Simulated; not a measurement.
# Ca8Ge8Au8, r2SCAN: a self-consistent calculation at fixed positions

Program: an electronic-structure code (development build), plane waves with its own PAW datasets. The cell is a slab in vacuum. It was generated, and needn't be a real material.

## Input

Lengths are in Å, energies in eV and positions fractional. Keys for the starting density, mixing and convergence are left out.

```yaml
crystal:
  lattice:
    - [4.302291, 0.0, 0.0]
    - [2.149333, -3.753538, 0.0]
    - [0.0, 0.0, 43.26269113]
  atoms:
    - { symbol: Ca, position: [0.935569, 0.023015, 0.19647414] }
    - { symbol: Ca, position: [0.982593, 0.988217, 0.35222267] }
    - { symbol: Ca, position: [0.987885, 0.924988, 0.51684324] }
    - { symbol: Ca, position: [0.967979, 0.95908, 0.67800579] }
    - { symbol: Ca, position: [0.968931, 0.009304, 0.27412186] }
    - { symbol: Ca, position: [0.951548, 0.006046, 0.43811378] }
    - { symbol: Ca, position: [0.984009, 0.043396, 0.59606923] }
    - { symbol: Ca, position: [0.04603, 0.906989, 0.7477967] }
    - { symbol: Ge, position: [0.298739, 0.38544, 0.25131131] }
    - { symbol: Ge, position: [0.375639, 0.274596, 0.40340408] }
    - { symbol: Ge, position: [0.360202, 0.301791, 0.55982382] }
    - { symbol: Ge, position: [0.363531, 0.292075, 0.72354797] }
    - { symbol: Ge, position: [0.618701, 0.684837, 0.32606582] }
    - { symbol: Ge, position: [0.598138, 0.682576, 0.47757427] }
    - { symbol: Ge, position: [0.683445, 0.639378, 0.64165131] }
    - { symbol: Ge, position: [0.670699, 0.652779, 0.80352586] }
    - { symbol: Au, position: [0.347674, 0.300799, 0.30692787] }
    - { symbol: Au, position: [0.368636, 0.394809, 0.46465279] }
    - { symbol: Au, position: [0.386982, 0.352542, 0.6243009] }
    - { symbol: Au, position: [0.309271, 0.26089, 0.77943851] }
    - { symbol: Au, position: [0.726591, 0.6058, 0.2290239] }
    - { symbol: Au, position: [0.595155, 0.697155, 0.39307346] }
    - { symbol: Au, position: [0.670246, 0.620416, 0.54297792] }
    - { symbol: Au, position: [0.630018, 0.697303, 0.70285657] }
kpoints:
  mp_grid: { grid: [5, 5, 1], shift: [0.0, 0.5, 0.0] }
magnetization:
  spin_polarized: false
scf:
  occupations: { method: fermi_dirac, width: 0.0255 }
  lower_state_search: "off"
hamiltonian:
  pseudopotentials: { kind: paw }
  xc: r2scan
efield:
  axis: 3
  dipole_correction: true
basis:
  ecutwfc: 500
```

## Result

- Free energy: -154307.3716 eV per cell, -6429.4738 eV per atom (its zero depends on the PAW datasets)
- Energy extrapolated to zero smearing: -154307.3613 eV per cell
- Valence electrons: 344
- k-points at the start of the run: 13
- Spin: not polarised

Electrons near each atom are the smooth valence density's integral over a sphere (radii in Å: Ca 1.40, Ge 1.40, Au 1.40). The spheres may overlap, only waves up to 11 Å⁻¹ are summed, and the values aren't ionic charges.

| Atom | Electrons |
|---|---|
| Ca 1 | 8.49 |
| Ca 2 | 8.67 |
| Ca 3 | 8.76 |
| Ca 4 | 8.83 |
| Ca 5 | 8.82 |
| Ca 6 | 8.90 |
| Ca 7 | 8.74 |
| Ca 8 | 8.81 |
| Ge 9 | 13.44 |
| Ge 10 | 13.45 |
| Ge 11 | 13.21 |
| Ge 12 | 13.45 |
| Ge 13 | 13.22 |
| Ge 14 | 13.91 |
| Ge 15 | 13.30 |
| Ge 16 | 12.69 |
| Au 17 | 18.21 |
| Au 18 | 18.52 |
| Au 19 | 18.17 |
| Au 20 | 18.10 |
| Au 21 | 18.14 |
| Au 22 | 18.17 |
| Au 23 | 18.17 |
| Au 24 | 18.25 |

Long-wave Fourier components of the smooth valence density, as its integral over the cell times exp(-iG·r), in electrons:

| h k l | d, Å | Re | Im |
|---|---|---|---|
| 0 0 1 | 43.263 | -159 | 3.90 |
| 0 0 2 | 21.631 | -64.1 | 5.06 |
| 0 0 3 | 14.421 | 17.8 | -4.69 |
| 0 0 4 | 10.816 | 47.4 | -0.84 |
| 0 0 5 | 8.652 | 13.0 | -7.36 |
| 0 0 6 | 7.210 | -23.0 | 7.04 |
| 0 0 7 | 6.180 | -14.1 | 5.65 |
| 0 0 8 | 5.408 | -8.08 | -0.46 |
| 0 0 9 | 4.807 | 17.1 | -1.55 |
| 0 0 10 | 4.326 | 12.9 | -20.7 |
| 0 0 11 | 3.933 | 6.83 | 8.34 |
| 0 1 0 | 3.753 | -41.9 | 1.64 |
| 0 1 1 | 3.740 | 21.3 | -3.39 |
| 0 1 -1 | 3.740 | 22.2 | -2.86 |

This state isn't known to be the ground state.
